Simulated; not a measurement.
# Co2, PBE: a self-consistent calculation at fixed positions

Program: an electronic-structure code (development build), plane waves with its own PAW datasets. The cell is a known structure type with other elements put in, then strained and with its atoms displaced. It was generated, and needn't be a real material.

## Input

Lengths are in Å, energies in eV and positions fractional. Keys for the starting density, mixing and convergence are left out.

```yaml
crystal:
  lattice:
    - [2.633472, -0.048339, -0.02514]
    - [-1.358599, 2.200347, 0.082431]
    - [-0.039696, 0.127378, 4.017418]
  atoms:
    - { symbol: Co, position: [0.332662, 0.66977, 0.250318] }
    - { symbol: Co, position: [0.665685, 0.345005, 0.744087] }
kpoints:
  mp_grid: { grid: [8, 8, 5], shift: [0.0, 0.0, 0.0] }
magnetization:
  spin_polarized: false
scf:
  occupations: { method: fermi_dirac }
  lower_state_search: "off"
hamiltonian:
  pseudopotentials: { kind: paw }
  xc: pbe
basis:
  ecutwfc: 420
```

## Result

- Free energy: -10251.7360 eV per cell, -5125.8680 eV per atom (its zero depends on the PAW datasets)
- Energy extrapolated to zero smearing: -10251.6290 eV per cell
- Valence electrons: 34
- k-points at the start of the run: 162
- Spin: not polarised

Electrons near each atom are the smooth valence density's integral over a sphere (radii in Å: Co 1.39). The spheres may overlap, only waves up to 11 Å⁻¹ are summed, and the values aren't ionic charges.

| Atom | Electrons |
|---|---|
| Co 1 | 16.87 |
| Co 2 | 16.87 |

Long-wave Fourier components of the smooth valence density, as its integral over the cell times exp(-iG·r), in electrons:

| h k l | d, Å | Re | Im |
|---|---|---|---|
| 0 0 1 | 4.011 | -0.56 | -0.01 |
| 1 -1 0 | 2.288 | -10.1 | -0.52 |
| 1 0 0 | 2.215 | -10.4 | -0.05 |
| 0 1 0 | 2.172 | -10.6 | 0.49 |
| 1 -1 -1 | 2.030 | -16.8 | -0.57 |
| 0 0 2 | 2.005 | -19.0 | -0.67 |
| 0 1 1 | 1.962 | 16.1 | -0.47 |
| 1 0 1 | 1.954 | -15.9 | -0.36 |
| 1 -1 1 | 1.947 | 16.5 | 1.14 |
| 1 0 -1 | 1.925 | 16.1 | -0.20 |
| 0 1 -1 | 1.861 | -15.0 | 0.96 |
| 1 -1 -2 | 1.546 | 7.48 | 0.12 |
| 0 1 2 | 1.522 | 7.05 | -0.08 |
| 1 0 2 | 1.500 | 7.56 | 0.30 |

This state isn't known to be the ground state.
